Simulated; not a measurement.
# Al4Ca2, r2SCAN: a self-consistent calculation at fixed positions

Program: an electronic-structure code (development build), plane waves with its own PAW datasets. The cell is a crystal's, with a point defect. It was generated, and needn't be a real material.

## Input

Lengths are in Å, energies in eV and positions fractional. Keys for the starting density, mixing and convergence are left out.

```yaml
crystal:
  lattice:
    - [-0.049658, 3.977572, 3.979895]
    - [3.958794, -0.030585, 3.960823]
    - [3.919034, 3.918739, 0.009176]
  atoms:
    - { symbol: Al, position: [0.051777, 0.140813, 0.188329] }
    - { symbol: Ca, position: [0.894179, 0.88949, 0.895393] }
    - { symbol: Al, position: [0.499557, 0.531441, 0.523328] }
    - { symbol: Ca, position: [0.049472, 0.430653, 0.465028] }
    - { symbol: Al, position: [0.49809, 0.475835, 0.020099] }
    - { symbol: Al, position: [0.550759, 0.010272, 0.397338] }
kpoints:
  mp_grid: { grid: [4, 4, 4], shift: [0.5, 0.5, 0.0] }
magnetization:
  spin_polarized: false
scf:
  occupations: { method: fermi_dirac }
  lower_state_search: "off"
hamiltonian:
  pseudopotentials: { kind: paw }
  xc: r2scan
basis:
  ecutwfc: 500
```

## Result

- Free energy: -5802.4713 eV per cell, -967.0785 eV per atom (its zero depends on the PAW datasets)
- Energy extrapolated to zero smearing: -5802.4104 eV per cell
- Valence electrons: 32
- k-points at the start of the run: 32
- Spin: not polarised

Electrons near each atom are the smooth valence density's integral over a sphere (radii in Å: Al 1.40, Ca 1.40). The spheres may overlap, only waves up to 11 Å⁻¹ are summed, and the values aren't ionic charges.

| Atom | Electrons |
|---|---|
| Al 1 | 1.89 |
| Ca 2 | 8.58 |
| Al 3 | 2.10 |
| Ca 4 | 8.89 |
| Al 5 | 2.22 |
| Al 6 | 2.29 |

Long-wave Fourier components of the smooth valence density, as the integral over the cell of the density times exp(-iG·r), in electrons:

| h k l | d, Å | Re | Im |
|---|---|---|---|
| 1 0 0 | 4.627 | 9.91 | 2.31 |
| 0 1 0 | 4.597 | -1.66 | 0.34 |
| 1 1 1 | 4.550 | 4.35 | 9.24 |
| 0 0 1 | 4.536 | -2.10 | 0.53 |
| 1 1 0 | 3.966 | -3.70 | 5.20 |
| 0 1 1 | 3.963 | 5.34 | 8.76 |
| 1 0 1 | 3.963 | -3.95 | 6.40 |
| 1 -1 0 | 2.834 | 2.05 | 3.72 |
| 2 1 1 | 2.813 | -0.33 | 2.17 |
| 1 0 -1 | 2.807 | 1.07 | 2.63 |
| 1 2 1 | 2.800 | -8.59 | -1.72 |
| 0 1 -1 | 2.793 | 10.5 | 1.53 |
| 1 1 2 | 2.771 | -8.88 | -0.88 |
| 2 0 1 | 2.410 | -6.01 | 5.91 |

This state isn't known to be the ground state.
